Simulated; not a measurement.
# ReBr6K2, PBEsol with spin-orbit coupling: a self-consistent calculation at fixed positions

Program: an electronic-structure code (development build), plane waves with its own PAW datasets. The cell is strained, with displaced atoms. It was generated, and needn't be a real material.

## Input

Lengths are in Å, energies in eV and positions fractional. Keys for the starting density, mixing and convergence are left out.

```yaml
crystal:
  lattice:
    - [0.012186, 5.386876, 5.394195]
    - [5.423236, -0.022341, 5.428721]
    - [5.376022, 5.374189, 0.024873]
  atoms:
    - { symbol: Re, position: [0.968672, 0.994628, 0.989868] }
    - { symbol: Br, position: [0.72848, 0.258629, 0.219692] }
    - { symbol: Br, position: [0.235721, 0.770687, 0.240999] }
    - { symbol: Br, position: [0.219202, 0.758007, 0.800376] }
    - { symbol: Br, position: [0.760773, 0.28298, 0.738183] }
    - { symbol: Br, position: [0.202467, 0.260137, 0.771011] }
    - { symbol: Br, position: [0.746954, 0.720204, 0.262925] }
    - { symbol: K, position: [0.283495, 0.240718, 0.217255] }
    - { symbol: K, position: [0.746705, 0.72726, 0.792997] }
kpoints:
  mp_grid: { grid: [3, 3, 3], shift: [0.5, 0.5, 0.5] }
magnetization:
  noncollinear: true
  spin_orbit: true
scf:
  occupations: { method: cold, width: 0.016 }
hamiltonian:
  pseudopotentials: { kind: paw_fr }
  xc: pbesol
basis:
  ecutwfc: 420
```

## Result

- Free energy: -30223.4817 eV per cell, -3358.1646 eV per atom (its zero depends on the PAW datasets)
- Energy extrapolated to zero smearing: -30223.4816 eV per cell
- Valence electrons: 75
- k-points at the start of the run: 14
- Spin: spinor wavefunctions, with every site's spin moment under 0.01 μB

Electrons near each atom are the smooth valence density's integral over a sphere (radii in Å: Re 1.40, Br 1.40, K 1.40). The spheres may overlap, only waves up to 11 Å⁻¹ are summed, and the values aren't ionic charges.

| Atom | Electrons |
|---|---|
| Re 1 | 13.33 |
| Br 2 | 6.04 |
| Br 3 | 6.00 |
| Br 4 | 6.18 |
| Br 5 | 6.06 |
| Br 6 | 6.02 |
| Br 7 | 6.01 |
| K 8 | 7.77 |
| K 9 | 7.78 |

Long-wave Fourier components of the smooth valence density, as the integral over the cell of the density times exp(-iG·r), in electrons:

| h k l | d, Å | Re | Im |
|---|---|---|---|
| 0 1 0 | 6.269 | 10.2 | 0.28 |
| 1 1 1 | 6.235 | 14.6 | 3.49 |
| 1 0 0 | 6.216 | 13.6 | 2.96 |
| 0 0 1 | 6.197 | 19.3 | 0.33 |
| 1 1 0 | 5.399 | 8.32 | -0.12 |
| 0 1 1 | 5.393 | 9.10 | -0.18 |
| 1 0 1 | 5.392 | 7.98 | 5.75 |
| 1 2 1 | 3.837 | 13.3 | 0.71 |
| 1 -1 0 | 3.825 | 13.4 | -3.20 |
| 0 1 -1 | 3.818 | 13.3 | 1.84 |
| 2 1 1 | 3.812 | 12.6 | 3.42 |
| 1 1 2 | 3.801 | 13.5 | 3.21 |
| 1 0 -1 | 3.795 | 13.8 | -3.66 |
| 0 2 1 | 3.269 | 3.31 | 1.29 |

A later search on this cell and these settings reached a state 55 meV per atom lower, so the state above isn't the ground state.
